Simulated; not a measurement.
# Sm2Cd4, PBE +U: a self-consistent calculation at fixed positions

Program: an electronic-structure code (development build), plane waves with its own PAW datasets. The cell matches entry 1524583 of the Crystallography Open Database, at 1.044 times its volume per atom.

## Input

Lengths are in Å, energies in eV and positions fractional. Keys for the starting density, mixing and convergence are left out.

```yaml
crystal:
  lattice:
    - [5.05086664, 0.0, 3.5079126]
    - [-2.52543332, 4.37417833, 0.0]
    - [5.05086664, 0.0, -3.5079126]
  atoms:
    - { symbol: Sm, position: [0.0, 0.0, 0.0], spin: 5.0 }
    - { symbol: Sm, position: [0.5, 0.0, 0.5], spin: 5.0 }
    - { symbol: Cd, position: [0.38165, 0.6667, 0.95165] }
    - { symbol: Cd, position: [0.88165, 0.6667, 0.45165] }
    - { symbol: Cd, position: [0.11835, 0.3333, 0.54835] }
    - { symbol: Cd, position: [0.61835, 0.3333, 0.04835] }
kpoints:
  mp_grid: { grid: [4, 4, 4], shift: [0.0, 0.0, 0.0] }
magnetization:
  spin_polarized: true
scf:
  occupations: { method: cold, width: 0.0355 }
hamiltonian:
  pseudopotentials: { kind: paw }
  xc: pbe
  hubbard:
    projectors: all-electron-ortho-atomic
    sites: [{ species: Sm, l: f, u_eff: 2.65 }]
basis:
  ecutwfc: 420
```

## Result

- Free energy: -49507.8714 eV per cell, -8251.3119 eV per atom (its zero depends on the PAW datasets)
- Energy extrapolated to zero smearing: -49507.8717 eV per cell
- Valence electrons: 112
- k-points at the start of the run: 36
- Spin: collinear
- Total spin moment of the cell: about 12.4 μB

Electrons near each atom are the smooth valence density's integral over a sphere (radii in Å: Sm 1.40, Cd 1.40). The spheres may overlap, only waves up to 11 Å⁻¹ are summed, and the values aren't ionic charges. The spin moments are the program's own, from other spheres that don't overlap.

| Atom | Electrons | Spin moment, μB |
|---|---|---|
| Sm 1 | 13.82 | 5.89 |
| Sm 2 | 13.82 | 5.89 |
| Cd 3 | 18.79 | 0.01 |
| Cd 4 | 18.79 | 0.01 |
| Cd 5 | 18.79 | 0.01 |
| Cd 6 | 18.79 | 0.01 |

Long-wave Fourier components of the smooth valence density, as its integral over the cell times exp(-iG·r), in electrons:

| h k l | d, Å | Re | Im |
|---|---|---|---|
| 1 0 1 | 4.374 | -9.51 | 0.00 |
| 1 -1 1 | 4.374 | -9.54 | 0.00 |
| 0 1 0 | 4.374 | -9.50 | 0.00 |
| 1 0 -1 | 3.508 | -33.6 | 0.00 |
| 2 0 0 | 2.737 | 20.2 | 0.00 |
| 2 -1 0 | 2.737 | 57.4 | 0.00 |
| 0 0 2 | 2.737 | 57.4 | 0.00 |
| 0 1 -2 | 2.737 | 20.3 | 0.00 |
| 1 1 -1 | 2.737 | 57.4 | 0.00 |
| 1 -1 -1 | 2.737 | 20.3 | 0.00 |
| 2 -1 2 | 2.525 | 61.6 | 0.00 |
| 1 1 1 | 2.525 | 61.6 | 0.00 |
| 1 -2 1 | 2.525 | 61.5 | 0.00 |
| 2 0 2 | 2.187 | -8.20 | 0.00 |

This state isn't known to be the ground state. An open f shell has many self-consistent states, and a run often ends in a higher one.
